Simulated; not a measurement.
# CaAu2Ge2, a composed functional: a self-consistent calculation at fixed positions

Program: an electronic-structure code (development build), plane waves with its own PAW datasets. The cell is strained, with displaced atoms. It was generated, and needn't be a real material.

## Input

Lengths are in Å, energies in eV and positions fractional. Keys for the starting density, mixing and convergence are left out.

```yaml
crystal:
  lattice:
    - [0.034244, 4.358305, 0.007937]
    - [4.581788, 0.034244, 0.002394]
    - [2.305252, 2.187111, -5.339145]
  atoms:
    - { symbol: Ca, position: [0.996809, 0.993569, 0.005423] }
    - { symbol: Au, position: [0.735171, 0.259028, 0.503014] }
    - { symbol: Au, position: [0.249344, 0.741707, 0.502292] }
    - { symbol: Ge, position: [0.37825, 0.379059, 0.234708] }
    - { symbol: Ge, position: [0.622967, 0.614271, 0.759964] }
kpoints:
  mp_grid: { grid: [3, 3, 2], shift: [0, 0, 0] }
magnetization:
  spin_polarized: false
scf:
  occupations: { method: fermi_dirac, width: 0.0568 }
hamiltonian:
  pseudopotentials: { kind: paw }
  xc: { exchange: pbesol, correlation: pbesol, exx: { coeff: 0.441 } }
basis:
  ecutwfc: 420
```

## Result

The hybrid ran on the mesh above. Its free energy and density were then corrected to a 5×4×4 mesh, by adding the change that a PBEsol run showed between the two meshes.

- Free energy: -36515.1192 eV per cell, -7303.0238 eV per atom (its zero depends on the PAW datasets)
- Valence electrons: 76
- k-points at the start of the run: 10
- Spin: not polarised

Electrons near each atom are the smooth valence density's integral over a sphere (radii in Å: Ca 1.40, Au 1.40, Ge 1.40). The spheres may overlap, only waves up to 11 Å⁻¹ are summed, and the values aren't ionic charges.

| Atom | Electrons |
|---|---|
| Ca 1 | 8.24 |
| Au 2 | 17.96 |
| Au 3 | 17.96 |
| Ge 4 | 12.97 |
| Ge 5 | 13.01 |

Long-wave Fourier components of the smooth valence density, as its integral over the cell times exp(-iG·r), in electrons:

| h k l | d, Å | Re | Im |
|---|---|---|---|
| 0 0 1 | 5.344 | -22.6 | 0.30 |
| 0 1 0 | 4.212 | -11.4 | -0.06 |
| 0 1 1 | 4.209 | -7.87 | -0.61 |
| 1 0 0 | 4.040 | -10.5 | 0.13 |
| 1 0 1 | 4.030 | -8.69 | -0.27 |
| 1 1 1 | 3.182 | 0.97 | 0.09 |
| 1 -1 0 | 3.134 | 1.18 | -1.85 |
| 0 1 -1 | 2.814 | 17.7 | 0.46 |
| 0 1 2 | 2.811 | 15.4 | 0.53 |
| 1 0 -1 | 2.763 | 17.8 | 0.10 |
| 1 0 2 | 2.754 | 15.2 | 0.06 |
| 1 1 0 | 2.738 | 27.7 | 1.33 |
| 1 1 2 | 2.730 | 28.3 | 0.33 |
| 1 -1 -1 | 2.705 | 27.0 | 1.47 |

This state isn't known to be the ground state.
